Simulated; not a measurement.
# Ba2O6TbSb, PBE: a self-consistent calculation at fixed positions

Program: an electronic-structure code (development build), plane waves with its own PAW datasets. The cell matches entry 1535918 of the Crystallography Open Database, at 0.976 times its volume per atom.

## Input

Lengths are in Å, energies in eV and positions fractional. Keys for the starting density, mixing and convergence are left out.

```yaml
crystal:
  lattice:
    - [0.0, 4.191359, 4.191359]
    - [4.191359, 0.0, 4.191359]
    - [4.191359, 4.191359, 0.0]
  atoms:
    - { symbol: Ba, position: [0.25, 0.25, 0.25] }
    - { symbol: Ba, position: [0.75, 0.75, 0.75] }
    - { symbol: O, position: [0.765, 0.235, 0.235] }
    - { symbol: O, position: [0.235, 0.765, 0.235] }
    - { symbol: O, position: [0.235, 0.765, 0.765] }
    - { symbol: O, position: [0.765, 0.235, 0.765] }
    - { symbol: O, position: [0.235, 0.235, 0.765] }
    - { symbol: O, position: [0.765, 0.765, 0.235] }
    - { symbol: Tb, position: [0.5, 0.5, 0.5] }
    - { symbol: Sb, position: [0.0, 0.0, 0.0] }
kpoints:
  mp_grid: { grid: [4, 4, 4], shift: [0.0, 0.0, 0.0] }
magnetization:
  spin_polarized: false
scf:
  occupations: { method: fermi_dirac }
  lower_state_search: "off"
hamiltonian:
  pseudopotentials: { kind: paw }
  xc: pbe
basis:
  ecutwfc: 420
```

## Result

- Free energy: -31737.2344 eV per cell, -3173.7234 eV per atom (its zero depends on the PAW datasets)
- Energy extrapolated to zero smearing: -31736.7957 eV per cell
- Valence electrons: 90
- k-points at the start of the run: 8
- Spin: not polarised

Electrons near each atom are the smooth valence density's integral over a sphere (radii in Å: Ba 1.40, O 0.95, Tb 1.40, Sb 1.40). The spheres may overlap, only waves up to 11 Å⁻¹ are summed, and the values aren't ionic charges.

| Atom | Electrons |
|---|---|
| Ba 1 | 7.36 |
| Ba 2 | 7.36 |
| O 3 | 5.74 |
| O 4 | 5.74 |
| O 5 | 5.74 |
| O 6 | 5.74 |
| O 7 | 5.74 |
| O 8 | 5.74 |
| Tb 9 | 17.16 |
| Sb 10 | 14.14 |

Long-wave Fourier components of the smooth valence density, as its integral over the cell times exp(-iG·r), in electrons:

| h k l | d, Å | Re | Im |
|---|---|---|---|
| 0 0 1 | 4.840 | -0.47 | 0.00 |
| 0 1 0 | 4.840 | -0.47 | 0.00 |
| 1 0 0 | 4.840 | -0.47 | 0.00 |
| 1 1 1 | 4.840 | -0.47 | 0.00 |
| 0 1 1 | 4.191 | 24.9 | 0.00 |
| 1 0 1 | 4.191 | 24.9 | 0.00 |
| 1 1 0 | 4.191 | 24.9 | 0.00 |
| 0 1 -1 | 2.964 | 18.1 | 0.00 |
| 1 0 -1 | 2.964 | 18.1 | 0.00 |
| 1 1 2 | 2.964 | 18.1 | 0.00 |
| 1 2 1 | 2.964 | 18.1 | 0.00 |
| 1 -1 0 | 2.964 | 18.1 | 0.00 |
| 2 1 1 | 2.964 | 18.1 | 0.00 |
| 0 1 2 | 2.527 | -3.21 | 0.00 |

This state isn't known to be the ground state.
